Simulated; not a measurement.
# As2Rb2H4O8, r2SCAN: a self-consistent calculation at fixed positions

Program: an electronic-structure code (development build), plane waves with its own PAW datasets. The cell is a known structure type with other elements put in, then strained and with its atoms displaced. It was generated, and needn't be a real material.

## Input

Lengths are in Å, energies in eV and positions fractional. Keys for the starting density, mixing and convergence are left out.

```yaml
crystal:
  lattice:
    - [0.020862, 5.505296, 3.961339]
    - [-0.000855, -5.447374, 3.879622]
    - [5.665037, -0.017699, -3.905843]
  atoms:
    - { symbol: As, position: [0.999427, 0.001704, 0.00321] }
    - { symbol: As, position: [0.748797, 0.250688, 0.5013] }
    - { symbol: Rb, position: [0.486995, 0.486174, 0.997859] }
    - { symbol: Rb, position: [0.241336, 0.742638, 0.499734] }
    - { symbol: H, position: [0.010963, 0.649193, 0.917766] }
    - { symbol: H, position: [0.724066, 0.084578, 0.079334] }
    - { symbol: H, position: [0.836674, 0.975407, 0.581052] }
    - { symbol: H, position: [0.395118, 0.24986, 0.42075] }
    - { symbol: O, position: [0.21876, 0.269168, 0.230981] }
    - { symbol: O, position: [0.030855, 0.979311, 0.758842] }
    - { symbol: O, position: [0.722153, 0.275649, 0.255231] }
    - { symbol: O, position: [0.030428, 0.466187, 0.739957] }
    - { symbol: O, position: [0.027622, 0.789846, 0.052413] }
    - { symbol: O, position: [0.728883, 0.964848, 0.9409] }
    - { symbol: O, position: [0.719182, 0.983244, 0.444808] }
    - { symbol: O, position: [0.531659, 0.273113, 0.549906] }
kpoints:
  mp_grid: { grid: [3, 3, 3], shift: [0.0, 0.5, 0.0] }
magnetization:
  spin_polarized: false
scf:
  occupations: { method: fermi_dirac, width: 0.0694 }
  lower_state_search: "off"
hamiltonian:
  pseudopotentials: { kind: paw }
  xc: r2scan
basis:
  ecutwfc: 500
```

## Result

- Free energy: -20899.1275 eV per cell, -1306.1955 eV per atom (its zero depends on the PAW datasets)
- Energy extrapolated to zero smearing: -20899.1275 eV per cell
- Valence electrons: 100
- k-points at the start of the run: 14
- Spin: not polarised

Electrons near each atom are the smooth valence density's integral over a sphere (radii in Å: As 1.40, Rb 1.40, H 0.66, O 0.95). The spheres may overlap, only waves up to 11 Å⁻¹ are summed, and the values aren't ionic charges.

| Atom | Electrons |
|---|---|
| As 1 | 17.21 |
| As 2 | 16.93 |
| Rb 3 | 7.44 |
| Rb 4 | 7.44 |
| H 5 | 0.94 |
| H 6 | 0.92 |
| H 7 | 0.92 |
| H 8 | 1.06 |
| O 9 | 5.81 |
| O 10 | 5.77 |
| O 11 | 5.78 |
| O 12 | 5.74 |
| O 13 | 6.05 |
| O 14 | 5.99 |
| O 15 | 6.02 |
| O 16 | 6.04 |

Long-wave Fourier components of the smooth valence density, as its integral over the cell times exp(-iG·r), in electrons:

| h k l | d, Å | Re | Im |
|---|---|---|---|
| 0 0 1 | 5.675 | 0.38 | 0.02 |
| 1 0 0 | 5.604 | 16.1 | 15.3 |
| 1 0 -1 | 5.573 | 16.0 | -17.0 |
| 0 1 0 | 5.533 | 16.6 | -17.0 |
| 0 1 -1 | 5.524 | 16.7 | 15.9 |
| 1 -1 0 | 5.476 | 0.33 | 0.24 |
| 1 -1 1 | 3.948 | 34.4 | 0.40 |
| 1 -1 -1 | 3.933 | 35.7 | 0.27 |
| 1 1 -1 | 3.920 | -0.10 | 0.28 |
| 1 0 1 | 3.269 | 16.2 | -1.20 |
| 1 0 -2 | 3.250 | 1.52 | 16.5 |
| 0 1 1 | 3.250 | 0.83 | 15.2 |
| 0 1 -2 | 3.245 | 16.6 | -0.98 |
| 1 1 0 | 3.233 | 29.5 | 20.0 |

This state isn't known to be the ground state.
